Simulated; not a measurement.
# CoS4Mo2, PBE: a self-consistent calculation at fixed positions

Program: an electronic-structure code (development build), plane waves with its own PAW datasets. The cell is strained, with displaced atoms. It was generated, and needn't be a real material.

## Input

Lengths are in Å, energies in eV and positions fractional. Keys for the starting density, mixing and convergence are left out.

```yaml
crystal:
  lattice:
    - [0.00351, 3.373117, 0.002817]
    - [3.799685, -1.678164, 5.319846]
    - [2.95378, -0.001384, -5.335987]
  atoms:
    - { symbol: Co, position: [0.023357, 0.999909, 0.016468] }
    - { symbol: S, position: [0.367347, 0.728781, 0.049] }
    - { symbol: S, position: [0.592633, 0.234273, 0.920703] }
    - { symbol: S, position: [0.156156, 0.160216, 0.438671] }
    - { symbol: S, position: [0.858106, 0.75232, 0.566932] }
    - { symbol: Mo, position: [0.261909, 0.555538, 0.302426] }
    - { symbol: Mo, position: [0.764393, 0.522243, 0.73188] }
kpoints:
  mp_grid: { grid: [6, 3, 3], shift: [0.0, 0.5, 0.5] }
magnetization:
  spin_polarized: false
scf:
  occupations: { method: fermi_dirac }
  lower_state_search: "off"
hamiltonian:
  pseudopotentials: { kind: paw }
  xc: pbe
basis:
  ecutwfc: 420
```

## Result

- Free energy: -18647.0223 eV per cell, -2663.8603 eV per atom (its zero depends on the PAW datasets)
- Energy extrapolated to zero smearing: -18646.9189 eV per cell
- Valence electrons: 69
- k-points at the start of the run: 28
- Spin: not polarised

Electrons near each atom are the smooth valence density's integral over a sphere (radii in Å: Co 1.39, S 1.32, Mo 1.40). The spheres may overlap, only waves up to 11 Å⁻¹ are summed, and the values aren't ionic charges.

| Atom | Electrons |
|---|---|
| Co 1 | 16.53 |
| S 2 | 5.58 |
| S 3 | 5.24 |
| S 4 | 5.14 |
| S 5 | 5.87 |
| Mo 6 | 12.72 |
| Mo 7 | 12.75 |

Long-wave Fourier components of the smooth valence density, as its integral over the cell times exp(-iG·r), in electrons:

| h k l | d, Å | Re | Im |
|---|---|---|---|
| 0 1 0 | 5.903 | -4.59 | 6.33 |
| 0 0 1 | 5.505 | 10.1 | -0.09 |
| 0 1 -1 | 5.330 | 15.0 | 1.43 |
| 0 1 1 | 3.368 | 16.8 | -3.83 |
| 0 2 -1 | 3.248 | 12.4 | 3.84 |
| 1 0 0 | 3.246 | 12.0 | -2.59 |
| 1 -1 0 | 3.241 | 12.5 | -4.03 |
| 0 1 -2 | 3.047 | 20.7 | 1.69 |
| 1 0 -1 | 2.952 | 23.7 | -0.28 |
| 0 2 0 | 2.951 | 16.9 | -10.5 |
| 1 -1 1 | 2.950 | 22.2 | -1.21 |
| 0 0 2 | 2.753 | 5.49 | 0.72 |
| 0 2 -2 | 2.665 | -6.95 | 3.74 |
| 1 0 1 | 2.662 | -8.71 | -1.08 |

This state isn't known to be the ground state.
